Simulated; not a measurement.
# Si4Ba2, r2SCAN: a self-consistent calculation at fixed positions

Program: an electronic-structure code (development build), plane waves with its own PAW datasets. The cell is a slab in vacuum. It was generated, and needn't be a real material.

## Input

Lengths are in Å, energies in eV and positions fractional. Keys for the starting density, mixing and convergence are left out.

```yaml
crystal:
  lattice:
    - [4.158321, 0.0, 0.0]
    - [2.098919, 3.564426, 0.0]
    - [0.0, 0.0, 18.63324]
  atoms:
    - { symbol: Si, position: [0.294468, 0.281221, 0.056893] }
    - { symbol: Si, position: [0.188081, 0.303769, 0.360511] }
    - { symbol: Si, position: [0.615734, 0.717691, 0.085901] }
    - { symbol: Si, position: [0.586199, 0.635518, 0.390246] }
    - { symbol: Ba, position: [0.998911, 0.99761, 0.244488] }
    - { symbol: Ba, position: [0.965575, 0.955733, 0.524759] }
kpoints:
  mp_grid: { grid: [5, 5, 1], shift: [0.5, 0.0, 0.0] }
magnetization:
  spin_polarized: false
scf:
  occupations: { method: fermi_dirac, width: 0.0311 }
  lower_state_search: "off"
hamiltonian:
  pseudopotentials: { kind: paw }
  xc: r2scan
basis:
  ecutwfc: 500
```

## Result

- Free energy: -14483.8128 eV per cell, -2413.9688 eV per atom (its zero depends on the PAW datasets)
- Energy extrapolated to zero smearing: -14483.8058 eV per cell
- Valence electrons: 36
- k-points at the start of the run: 13
- Spin: not polarised

Electrons near each atom are the smooth valence density's integral over a sphere (radii in Å: Si 1.40, Ba 1.40). The spheres may overlap, only waves up to 11 Å⁻¹ are summed, and the values aren't ionic charges.

| Atom | Electrons |
|---|---|
| Si 1 | 3.25 |
| Si 2 | 3.44 |
| Si 3 | 3.31 |
| Si 4 | 3.36 |
| Ba 5 | 7.43 |
| Ba 6 | 7.36 |

Long-wave Fourier components of the smooth valence density, as its integral over the cell times exp(-iG·r), in electrons:

| h k l | d, Å | Re | Im |
|---|---|---|---|
| 0 0 1 | 18.633 | -7.69 | -17.0 |
| 0 0 2 | 9.317 | 3.98 | -1.58 |
| 0 0 3 | 6.211 | -2.10 | 0.93 |
| 0 0 4 | 4.658 | 5.56 | -6.86 |
| 0 0 5 | 3.727 | -2.57 | -1.48 |
| 1 1 0 | 3.601 | 4.82 | -0.26 |
| 1 0 0 | 3.583 | 6.34 | -0.14 |
| 0 1 0 | 3.564 | 6.44 | 1.01 |
| 1 1 1 | 3.535 | -6.56 | -3.06 |
| 1 1 -1 | 3.535 | -3.06 | 0.64 |
| 1 0 1 | 3.519 | -5.52 | -3.75 |
| 1 0 -1 | 3.519 | -4.02 | 1.47 |
| 0 1 1 | 3.501 | -3.59 | -3.65 |
| 0 1 -1 | 3.501 | -3.01 | 1.15 |

This state isn't known to be the ground state.
